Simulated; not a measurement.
# Ru3B2Th, PBE: a self-consistent calculation at fixed positions

Program: an electronic-structure code (development build), plane waves with its own PAW datasets. The cell matches entry 4331431 of the Crystallography Open Database, at 1.036 times its volume per atom.

## Input

Lengths are in Å, energies in eV and positions fractional. Keys for the starting density, mixing and convergence are left out.

```yaml
crystal:
  lattice:
    - [5.59399, 0.0, 0.0]
    - [-2.796995, 4.844539, 0.0]
    - [0.0, 0.0, 3.106648]
  atoms:
    - { symbol: Ru, position: [0.5, 0.0, 0.5] }
    - { symbol: Ru, position: [0.5, 0.5, 0.5] }
    - { symbol: Ru, position: [0.0, 0.5, 0.5] }
    - { symbol: B, position: [0.3333, 0.6667, 0.0] }
    - { symbol: B, position: [0.6666, 0.3333, 0.0] }
    - { symbol: Th, position: [0.0, 0.0, 0.0] }
kpoints:
  mp_grid: { grid: [4, 4, 6], shift: [0.0, 0.0, 0.5] }
magnetization:
  spin_polarized: false
scf:
  occupations: { method: fermi_dirac }
  lower_state_search: "off"
hamiltonian:
  pseudopotentials: { kind: paw }
  xc: pbe
basis:
  ecutwfc: 420
```

## Result

- Free energy: -31184.5977 eV per cell, -5197.4329 eV per atom (its zero depends on the PAW datasets)
- Energy extrapolated to zero smearing: -31184.5228 eV per cell
- Valence electrons: 66
- k-points at the start of the run: 21
- Spin: not polarised

Electrons near each atom are the smooth valence density's integral over a sphere (radii in Å: Ru 1.40, B 1.15, Th 1.40). The spheres may overlap, only waves up to 11 Å⁻¹ are summed, and the values aren't ionic charges.

| Atom | Electrons |
|---|---|
| Ru 1 | 15.42 |
| Ru 2 | 15.42 |
| Ru 3 | 15.42 |
| B 4 | 3.00 |
| B 5 | 3.00 |
| Th 6 | 8.66 |

Long-wave Fourier components of the smooth valence density, as its integral over the cell times exp(-iG·r), in electrons:

| h k l | d, Å | Re | Im |
|---|---|---|---|
| 0 1 0 | 4.845 | -7.72 | 0.00 |
| 1 0 0 | 4.845 | -7.73 | 0.00 |
| 1 -1 0 | 4.845 | -7.73 | 0.00 |
| 0 0 1 | 3.107 | -22.9 | 0.00 |
| 1 1 0 | 2.797 | -3.50 | 0.00 |
| 1 -2 0 | 2.797 | -3.50 | 0.00 |
| 2 -1 0 | 2.797 | -3.50 | 0.00 |
| 0 1 1 | 2.615 | 10.1 | 0.00 |
| 0 1 -1 | 2.615 | 10.1 | 0.00 |
| 1 0 1 | 2.615 | 10.1 | 0.00 |
| 1 0 -1 | 2.615 | 10.1 | 0.00 |
| 1 -1 1 | 2.615 | 10.1 | 0.00 |
| 1 -1 -1 | 2.615 | 10.1 | 0.00 |
| 0 2 0 | 2.422 | 24.1 | 0.00 |

This state isn't known to be the ground state.
